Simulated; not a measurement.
# Tl2PbPd4, PBE with spin-orbit coupling: a self-consistent calculation at fixed positions

Program: an electronic-structure code (development build), plane waves with its own PAW datasets. The cell is a crystal's, with a point defect. It was generated, and needn't be a real material.

## Input

Lengths are in Å, energies in eV and positions fractional. Keys for the starting density, mixing and convergence are left out.

```yaml
crystal:
  lattice:
    - [-3.788472, 3.873638, 3.176774]
    - [3.814036, -3.90901, 3.248851]
    - [3.747315, 3.867853, -3.218614]
  atoms:
    - { symbol: Tl, position: [0.249894, 0.240721, 0.999519] }
    - { symbol: Tl, position: [0.750635, 0.73969, 0.995521] }
    - { symbol: Pb, position: [0.758005, 0.254617, 0.500568] }
    - { symbol: Pd, position: [0.677628, 0.172426, 0.852488], spin: 1, spin_axis: [0.59728, 0.6165, -0.51301] }
    - { symbol: Pd, position: [0.187269, 0.32781, 0.506608], spin: 1, spin_axis: [0.59728, 0.6165, -0.51301] }
    - { symbol: Pd, position: [0.312602, 0.827442, 0.140481], spin: 1, spin_axis: [0.59728, 0.6165, -0.51301] }
    - { symbol: Pd, position: [0.832991, 0.69397, 0.525614], spin: 1, spin_axis: [0.59728, 0.6165, -0.51301] }
kpoints:
  mp_grid: { grid: [4, 4, 4], shift: [0.5, 0.5, 0.0] }
magnetization:
  noncollinear: true
  spin_orbit: true
scf:
  occupations: { method: fermi_dirac }
hamiltonian:
  pseudopotentials: { kind: paw_fr }
  xc: pbe
basis:
  ecutwfc: 420
```

## Result

- Free energy: -62801.6325 eV per cell, -8971.6618 eV per atom (its zero depends on the PAW datasets)
- Energy extrapolated to zero smearing: -62801.5715 eV per cell
- Valence electrons: 112
- k-points at the start of the run: 64
- Spin: spinor wavefunctions, with every site's spin moment under 0.01 μB

Electrons near each atom are the smooth valence density's integral over a sphere (radii in Å: Tl 1.40, Pb 1.40, Pd 1.40). The spheres may overlap, only waves up to 11 Å⁻¹ are summed, and the values aren't ionic charges.

| Atom | Electrons |
|---|---|
| Tl 1 | 11.19 |
| Tl 2 | 11.19 |
| Pb 3 | 12.30 |
| Pd 4 | 17.07 |
| Pd 5 | 17.08 |
| Pd 6 | 17.05 |
| Pd 7 | 17.06 |

Long-wave Fourier components of the smooth valence density, as its integral over the cell times exp(-iG·r), in electrons:

| h k l | d, Å | Re | Im |
|---|---|---|---|
| 1 -1 0 | 5.438 | -1.68 | -1.93 |
| 0 0 1 | 5.380 | -2.17 | 3.94 |
| 0 1 -1 | 4.971 | 2.17 | 11.5 |
| 1 0 0 | 4.918 | 1.49 | 9.46 |
| 0 1 0 | 4.915 | 1.47 | -9.87 |
| 1 0 -1 | 4.877 | 2.07 | -11.0 |
| 1 -1 1 | 3.870 | -7.76 | -0.46 |
| 1 -1 -1 | 3.780 | -7.65 | -3.59 |
| 1 1 -1 | 3.213 | 26.4 | -0.59 |
| 1 -2 1 | 3.064 | 31.4 | 7.35 |
| 0 1 -2 | 3.034 | -34.7 | -8.12 |
| 2 -1 0 | 3.030 | 30.7 | -8.32 |
| 1 -2 0 | 3.028 | -34.9 | -9.54 |
| 1 0 1 | 3.019 | -34.8 | -6.75 |

This state isn't known to be the ground state.
